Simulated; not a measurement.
# Pb2C2Bi2, PBE: a self-consistent calculation at fixed positions

Program: an electronic-structure code (development build), plane waves with its own PAW datasets. The cell is a known structure type with other elements put in, at an estimated volume. It was generated, and needn't be a real material.

## Input

Lengths are in Å, energies in eV and positions fractional. Keys for the starting density, mixing and convergence are left out.

```yaml
crystal:
  lattice:
    - [4.191405, 0.0, 0.0]
    - [0.0, 4.191405, 0.0]
    - [0.0, 0.0, 7.37635]
  atoms:
    - { symbol: Pb, position: [0.25, 0.25, 0.2055] }
    - { symbol: Pb, position: [0.75, 0.75, 0.7945] }
    - { symbol: C, position: [0.75, 0.25, 0.0] }
    - { symbol: C, position: [0.25, 0.75, 0.0] }
    - { symbol: Bi, position: [0.25, 0.25, 0.6485] }
    - { symbol: Bi, position: [0.75, 0.75, 0.3515] }
kpoints:
  mp_grid: { grid: [4, 4, 3], shift: [0.0, 0.0, 0.0] }
magnetization:
  spin_polarized: false
scf:
  occupations: { method: tetrahedron }
  lower_state_search: "off"
hamiltonian:
  pseudopotentials: { kind: paw }
  xc: pbe
basis:
  ecutwfc: 420
```

## Result

- Free energy: -49097.5227 eV per cell, -8182.9204 eV per atom (its zero depends on the PAW datasets)
- Valence electrons: 66
- k-points at the start of the run: 12
- Spin: not polarised

Electrons near each atom are the smooth valence density's integral over a sphere (radii in Å: Pb 1.40, C 1.06, Bi 1.40). The spheres may overlap, only waves up to 11 Å⁻¹ are summed, and the values aren't ionic charges.

| Atom | Electrons |
|---|---|
| Pb 1 | 12.08 |
| Pb 2 | 12.08 |
| C 3 | 3.24 |
| C 4 | 3.24 |
| Bi 5 | 12.76 |
| Bi 6 | 12.76 |

Long-wave Fourier components of the smooth valence density, as its integral over the cell times exp(-iG·r), in electrons:

| h k l | d, Å | Re | Im |
|---|---|---|---|
| 0 0 1 | 7.376 | -1.57 | 0.00 |
| 0 0 2 | 3.688 | -15.2 | 0.00 |
| 0 1 1 | 3.644 | -2.02 | 0.00 |
| 0 1 -1 | 3.644 | 2.02 | 0.00 |
| 1 0 1 | 3.644 | -2.02 | 0.00 |
| 1 0 -1 | 3.644 | 2.02 | 0.00 |
| 1 1 0 | 2.964 | -25.7 | 0.00 |
| 1 -1 0 | 2.964 | 25.7 | 0.00 |
| 0 1 2 | 2.769 | -20.9 | 0.00 |
| 0 1 -2 | 2.769 | 20.9 | 0.00 |
| 1 0 2 | 2.769 | -20.9 | 0.00 |
| 1 0 -2 | 2.769 | 20.9 | 0.00 |
| 1 1 1 | 2.750 | 8.81 | 0.00 |
| 1 1 -1 | 2.750 | 8.81 | 0.00 |

This state isn't known to be the ground state.
